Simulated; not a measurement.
# Si6Ir8Zn2, PBE: a self-consistent calculation at fixed positions

Program: an electronic-structure code (development build), plane waves with its own PAW datasets. The cell is a known structure type with other elements put in, then strained and with its atoms displaced. It was generated, and needn't be a real material.

## Input

Lengths are in Å, energies in eV and positions fractional. Keys for the starting density, mixing and convergence are left out.

```yaml
crystal:
  lattice:
    - [3.117898, 0.016027, 0.060652]
    - [0.132675, 26.398675, 0.441957]
    - [0.061081, 0.053766, 3.130765]
  atoms:
    - { symbol: Si, position: [0.980571, 0.121651, 0.03854] }
    - { symbol: Si, position: [0.003108, 0.876004, 0.014392] }
    - { symbol: Ir, position: [0.992632, 0.305112, 0.010357] }
    - { symbol: Ir, position: [0.01766, 0.686951, 0.981306] }
    - { symbol: Si, position: [0.989327, 0.239735, 0.520926] }
    - { symbol: Si, position: [0.999081, 0.766168, 0.536847] }
    - { symbol: Ir, position: [0.494036, 0.806935, 0.974132] }
    - { symbol: Ir, position: [0.512743, 0.191873, 0.967955] }
    - { symbol: Ir, position: [0.526891, 0.915034, 0.526265] }
    - { symbol: Ir, position: [0.49864, 0.081403, 0.479666] }
    - { symbol: Zn, position: [0.498178, 0.498746, 0.01076] }
    - { symbol: Ir, position: [0.001967, 0.416173, 0.501214] }
    - { symbol: Ir, position: [0.980527, 0.584095, 0.504648] }
    - { symbol: Si, position: [0.494728, 0.621031, 0.036882] }
    - { symbol: Si, position: [0.524897, 0.381054, 0.019268] }
    - { symbol: Zn, position: [0.017523, 0.999711, 0.976455] }
kpoints:
  mp_grid: { grid: [6, 1, 6], shift: [0.5, 0.5, 0.5] }
magnetization:
  spin_polarized: false
scf:
  occupations: { method: fermi_dirac }
  lower_state_search: "off"
hamiltonian:
  pseudopotentials: { kind: paw }
  xc: pbe
basis:
  ecutwfc: 420
```

## Result

- Free energy: -105938.1579 eV per cell, -6621.1349 eV per atom (its zero depends on the PAW datasets)
- Energy extrapolated to zero smearing: -105938.0072 eV per cell
- Valence electrons: 184
- k-points at the start of the run: 18
- Spin: not polarised

Electrons near each atom are the smooth valence density's integral over a sphere (radii in Å: Si 1.40, Ir 1.40, Zn 1.40). The spheres may overlap, only waves up to 11 Å⁻¹ are summed, and the values aren't ionic charges.

| Atom | Electrons |
|---|---|
| Si 1 | 4.11 |
| Si 2 | 4.12 |
| Ir 3 | 16.02 |
| Ir 4 | 15.98 |
| Si 5 | 4.01 |
| Si 6 | 3.83 |
| Ir 7 | 16.33 |
| Ir 8 | 16.17 |
| Ir 9 | 16.08 |
| Ir 10 | 16.09 |
| Zn 11 | 10.88 |
| Ir 12 | 16.15 |
| Ir 13 | 16.12 |
| Si 14 | 4.35 |
| Si 15 | 4.07 |
| Zn 16 | 10.88 |

Long-wave Fourier components of the smooth valence density, as its integral over the cell times exp(-iG·r), in electrons:

| h k l | d, Å | Re | Im |
|---|---|---|---|
| 0 1 0 | 26.386 | 0.33 | 0.09 |
| 0 2 0 | 13.193 | 0.52 | -0.56 |
| 0 3 0 | 8.795 | -1.07 | 1.53 |
| 0 4 0 | 6.597 | -8.67 | -0.33 |
| 0 5 0 | 5.277 | 3.22 | -5.17 |
| 0 6 0 | 4.398 | -6.81 | 2.15 |
| 0 7 0 | 3.769 | -3.36 | 0.14 |
| 0 8 0 | 3.298 | -38.0 | -5.51 |
| 0 0 1 | 3.128 | 19.1 | 5.37 |
| 0 1 1 | 3.118 | -3.59 | 2.74 |
| 1 0 0 | 3.116 | 2.15 | 1.99 |
| 1 1 0 | 3.098 | -28.2 | -0.38 |
| 0 1 -1 | 3.094 | 2.81 | -3.26 |
| 1 -1 0 | 3.091 | -30.9 | 0.45 |

This state isn't known to be the ground state.
